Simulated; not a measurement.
# CeP2O6H2, PBE: a self-consistent calculation at fixed positions

Program: an electronic-structure code (development build), plane waves with its own PAW datasets. The cell is strained, with displaced atoms. It was generated, and needn't be a real material.

## Input

Lengths are in Å, energies in eV and positions fractional. Keys for the starting density, mixing and convergence are left out.

```yaml
crystal:
  lattice:
    - [2.842864, 5.059586, -0.196638]
    - [-3.016573, 5.159877, -0.196797]
    - [0.000157, -0.224113, 5.682293]
  atoms:
    - { symbol: Ce, position: [0.012249, 0.020984, 0.498729] }
    - { symbol: P, position: [0.671548, 0.670337, 0.198135] }
    - { symbol: P, position: [0.335442, 0.339938, 0.803005] }
    - { symbol: O, position: [0.819782, 0.830466, 0.265756] }
    - { symbol: O, position: [0.372776, 0.7913, 0.305359] }
    - { symbol: O, position: [0.804741, 0.366584, 0.273529] }
    - { symbol: O, position: [0.621521, 0.189384, 0.722905] }
    - { symbol: O, position: [0.17537, 0.201909, 0.712005] }
    - { symbol: O, position: [0.197778, 0.62058, 0.736167] }
    - { symbol: H, position: [0.679972, 0.651199, 0.950073] }
    - { symbol: H, position: [0.324368, 0.32121, 0.070203] }
kpoints:
  mp_grid: { grid: [4, 4, 3], shift: [0.0, 0.5, 0.5] }
magnetization:
  spin_polarized: false
scf:
  occupations: { method: fermi_dirac }
  lower_state_search: "off"
hamiltonian:
  pseudopotentials: { kind: paw }
  xc: pbe
basis:
  ecutwfc: 420
```

## Result

- Free energy: -11530.4369 eV per cell, -1048.2215 eV per atom (its zero depends on the PAW datasets)
- Energy extrapolated to zero smearing: -11530.4358 eV per cell
- Valence electrons: 60
- k-points at the start of the run: 24
- Spin: not polarised

Electrons near each atom are the smooth valence density's integral over a sphere (radii in Å: Ce 1.40, P 1.39, O 0.95, H 0.66). The spheres may overlap, only waves up to 11 Å⁻¹ are summed, and the values aren't ionic charges.

| Atom | Electrons |
|---|---|
| Ce 1 | 9.43 |
| P 2 | 7.26 |
| P 3 | 8.56 |
| O 4 | 5.79 |
| O 5 | 5.78 |
| O 6 | 5.76 |
| O 7 | 5.87 |
| O 8 | 5.91 |
| O 9 | 5.86 |
| H 10 | 0.75 |
| H 11 | 0.68 |

Long-wave Fourier components of the smooth valence density, as its integral over the cell times exp(-iG·r), in electrons:

| h k l | d, Å | Re | Im |
|---|---|---|---|
| 0 0 1 | 5.670 | -10.8 | 0.03 |
| 0 1 0 | 5.155 | 3.98 | -1.62 |
| 1 1 0 | 5.096 | 6.48 | -0.25 |
| 1 0 0 | 5.005 | 4.75 | -0.66 |
| 1 1 -1 | 3.946 | 5.42 | 3.96 |
| 0 1 -1 | 3.888 | -23.0 | 1.74 |
| 1 0 -1 | 3.829 | -21.9 | 1.88 |
| 0 1 1 | 3.744 | 6.21 | 0.04 |
| 1 0 1 | 3.680 | 7.95 | 1.10 |
| 1 1 1 | 3.651 | -21.1 | 1.44 |
| 1 2 0 | 2.983 | 0.25 | 0.59 |
| 1 -1 0 | 2.928 | 1.31 | 1.92 |
| 2 1 0 | 2.896 | 0.03 | -1.41 |
| 0 0 2 | 2.835 | -20.7 | 0.63 |

This state isn't known to be the ground state.
